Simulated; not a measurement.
# S2CuSc, r2SCAN0: a self-consistent calculation at fixed positions

Program: an electronic-structure code (development build), plane waves with its own PAW datasets. The cell is strained, with displaced atoms. It was generated, and needn't be a real material.

## Input

Lengths are in Å, energies in eV and positions fractional. Keys for the starting density, mixing and convergence are left out.

```yaml
crystal:
  lattice:
    - [1.936096, 3.172301, -0.026773]
    - [-1.950676, 3.180719, -0.005727]
    - [-0.034378, -0.030649, 5.886431]
  atoms:
    - { symbol: S, position: [0.352472, 0.342214, 0.782585] }
    - { symbol: S, position: [0.678122, 0.675123, 0.263273] }
    - { symbol: Cu, position: [0.332334, 0.333763, 0.417038], spin: 1.0 }
    - { symbol: Sc, position: [0.003223, 0.002289, 0.99446] }
kpoints:
  mp_grid: { grid: [3, 3, 2], shift: [0, 0, 0] }
magnetization:
  spin_polarized: true
scf:
  occupations: { method: methfessel_paxton, width: 0.0151 }
hamiltonian:
  pseudopotentials: { kind: paw }
  xc: r2scan0
basis:
  ecutwfc: 500
```

## Result

The hybrid ran on the mesh above. Its free energy and density were then corrected to a 5×5×3 mesh, by adding the change that an r2SCAN run showed between the two meshes.

- Free energy: -10586.3433 eV per cell, -2646.5858 eV per atom (its zero depends on the PAW datasets)
- Valence electrons: 42
- k-points at the start of the run: 10
- Spin: collinear, with every site's spin moment under 0.01 μB

Electrons near each atom are the smooth valence density's integral over a sphere (radii in Å: S 1.32, Cu 1.40, Sc 1.40). The spheres may overlap, only waves up to 11 Å⁻¹ are summed, and the values aren't ionic charges.

| Atom | Electrons |
|---|---|
| S 1 | 5.62 |
| S 2 | 5.54 |
| Cu 3 | 18.83 |
| Sc 4 | 9.46 |

Long-wave Fourier components of the smooth valence density, as the integral over the cell of the density times exp(-iG·r), in electrons:

| h k l | d, Å | Re | Im |
|---|---|---|---|
| 0 0 1 | 5.886 | -5.57 | -8.46 |
| 0 1 0 | 3.322 | -4.10 | -13.1 |
| 1 0 0 | 3.309 | -4.09 | -13.1 |
| 1 1 0 | 3.176 | -3.85 | 13.2 |
| 0 0 2 | 2.943 | 8.58 | 14.4 |
| 1 0 -1 | 2.903 | 14.0 | 6.78 |
| 0 1 1 | 2.898 | 10.2 | 13.7 |
| 0 1 -1 | 2.888 | 14.0 | 6.49 |
| 1 0 1 | 2.866 | 9.78 | 13.4 |
| 1 1 -1 | 2.808 | 9.86 | -14.6 |
| 1 1 1 | 2.783 | 14.0 | -5.81 |
| 1 0 -2 | 2.216 | -6.92 | -0.36 |
| 0 1 2 | 2.208 | 12.2 | -11.0 |
| 0 1 -2 | 2.198 | -6.99 | -0.20 |

This state isn't known to be the ground state.
